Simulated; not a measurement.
# F6NiYCs2, r2SCAN: a self-consistent calculation at fixed positions

Program: an electronic-structure code (development build), plane waves with its own PAW datasets. The cell is a known structure type with other elements put in, at an estimated volume. It was generated, and needn't be a real material.

## Input

Lengths are in Å, energies in eV and positions fractional. Keys for the starting density, mixing and convergence are left out.

```yaml
crystal:
  lattice:
    - [0.0, 4.495284, 4.495284]
    - [4.495284, 0.0, 4.495284]
    - [4.495284, 4.495284, 0.0]
  atoms:
    - { symbol: F, position: [0.775, 0.225, 0.225] }
    - { symbol: F, position: [0.225, 0.775, 0.225] }
    - { symbol: F, position: [0.225, 0.775, 0.775] }
    - { symbol: F, position: [0.775, 0.225, 0.775] }
    - { symbol: F, position: [0.225, 0.225, 0.775] }
    - { symbol: F, position: [0.775, 0.775, 0.225] }
    - { symbol: Ni, position: [0.5, 0.5, 0.5] }
    - { symbol: "Y", position: [0.0, 0.0, 0.0] }
    - { symbol: Cs, position: [0.25, 0.25, 0.25] }
    - { symbol: Cs, position: [0.75, 0.75, 0.75] }
kpoints:
  mp_grid: { grid: [4, 4, 4], shift: [0.0, 0.0, 0.0] }
magnetization:
  spin_polarized: false
scf:
  occupations: { method: methfessel_paxton, width: 0.1163 }
  lower_state_search: "off"
hamiltonian:
  pseudopotentials: { kind: paw }
  xc: r2scan
basis:
  ecutwfc: 500
```

## Result

- Free energy: -25946.7853 eV per cell, -2594.6785 eV per atom (its zero depends on the PAW datasets)
- Energy extrapolated to zero smearing: -25946.7748 eV per cell
- Valence electrons: 89
- k-points at the start of the run: 8
- Spin: not polarised

Electrons near each atom are the smooth valence density's integral over a sphere (radii in Å: F 0.96, Ni 1.38, Y 1.40, Cs 1.40). The spheres may overlap, only waves up to 11 Å⁻¹ are summed, and the values aren't ionic charges.

| Atom | Electrons |
|---|---|
| F 1 | 6.77 |
| F 2 | 6.77 |
| F 3 | 6.77 |
| F 4 | 6.77 |
| F 5 | 6.77 |
| F 6 | 6.77 |
| Ni 7 | 16.78 |
| Y 8 | 9.77 |
| Cs 9 | 6.67 |
| Cs 10 | 6.67 |

Long-wave Fourier components of the smooth valence density, as its integral over the cell times exp(-iG·r), in electrons:

| h k l | d, Å | Re | Im |
|---|---|---|---|
| 0 0 1 | 5.191 | -1.83 | 0.00 |
| 0 1 0 | 5.191 | -1.83 | 0.00 |
| 1 0 0 | 5.191 | -1.83 | 0.00 |
| 1 1 1 | 5.191 | -1.83 | 0.00 |
| 0 1 1 | 4.495 | 25.9 | 0.00 |
| 1 0 1 | 4.495 | 25.9 | 0.00 |
| 1 1 0 | 4.495 | 25.9 | 0.00 |
| 1 2 1 | 3.179 | 16.0 | 0.00 |
| 2 1 1 | 3.179 | 16.0 | 0.00 |
| 0 1 -1 | 3.179 | 16.0 | 0.00 |
| 1 0 -1 | 3.179 | 16.0 | 0.00 |
| 1 1 2 | 3.179 | 16.0 | 0.00 |
| 1 -1 0 | 3.179 | 16.0 | 0.00 |
| 0 1 2 | 2.711 | -9.74 | 0.00 |

This state isn't known to be the ground state.
